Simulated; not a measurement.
# NiPt3, a composed functional: a self-consistent calculation at fixed positions

Program: an electronic-structure code (development build), plane waves with its own PAW datasets. The cell is a known structure type with other elements put in, then strained and with its atoms displaced. It was generated, and needn't be a real material.

## Input

Lengths are in Å, energies in eV and positions fractional. Keys for the starting density, mixing and convergence are left out.

```yaml
crystal:
  lattice:
    - [3.815901, 0.031917, 0.011076]
    - [0.031917, 3.842549, -0.015788]
    - [0.011076, -0.015788, 3.820393]
  atoms:
    - { symbol: Ni, position: [0.013263, 0.992163, 0.095988] }
    - { symbol: Pt, position: [0.040261, 0.530132, 0.491811] }
    - { symbol: Pt, position: [0.45552, 0.025135, 0.529747] }
    - { symbol: Pt, position: [0.463501, 0.47601, 0.925986] }
kpoints:
  mp_grid: { grid: [3, 3, 3], shift: [0, 0, 0] }
magnetization:
  spin_polarized: false
scf:
  occupations: { method: fermi_dirac, width: 0.0485 }
hamiltonian:
  pseudopotentials: { kind: paw }
  xc:
    exchange: pbe
    correlation: pbe
    exx: { coeff: 0.293, omega: 0.162 }
basis:
  ecutwfc: 420
```

## Result

The hybrid ran on the mesh above. Its free energy and density were then corrected to a 5×5×5 mesh, by adding the change that a PBE run showed between the two meshes.

- Free energy: -43411.1879 eV per cell, -10852.7970 eV per atom (its zero depends on the PAW datasets)
- Valence electrons: 72
- k-points at the start of the run: 14
- Spin: not polarised

Electrons near each atom are the smooth valence density's integral over a sphere (radii in Å: Ni 1.38, Pt 1.40). The spheres may overlap, only waves up to 11 Å⁻¹ are summed, and the values aren't ionic charges.

| Atom | Electrons |
|---|---|
| Ni 1 | 17.97 |
| Pt 2 | 17.47 |
| Pt 3 | 17.50 |
| Pt 4 | 17.49 |

Long-wave Fourier components of the smooth valence density, as its integral over the cell times exp(-iG·r), in electrons:

| h k l | d, Å | Re | Im |
|---|---|---|---|
| 0 1 0 | 3.842 | 2.21 | -0.82 |
| 0 0 1 | 3.820 | -1.78 | -0.95 |
| 1 0 0 | 3.816 | 2.40 | -11.1 |
| 1 1 0 | 2.730 | 3.45 | 6.27 |
| 0 1 -1 | 2.720 | 0.67 | 8.36 |
| 1 0 1 | 2.708 | 2.66 | -11.7 |
| 0 1 1 | 2.698 | 3.49 | -10.5 |
| 1 0 -1 | 2.692 | 1.14 | 16.0 |
| 1 -1 0 | 2.685 | 3.98 | -4.45 |
| 1 1 -1 | 2.223 | 30.9 | 4.23 |
| 1 1 1 | 2.220 | 28.7 | -4.52 |
| 1 -1 1 | 2.207 | 29.5 | -2.02 |
| 1 -1 -1 | 2.187 | 30.1 | 5.77 |
| 0 2 0 | 1.921 | 26.9 | -1.30 |

This state isn't known to be the ground state.
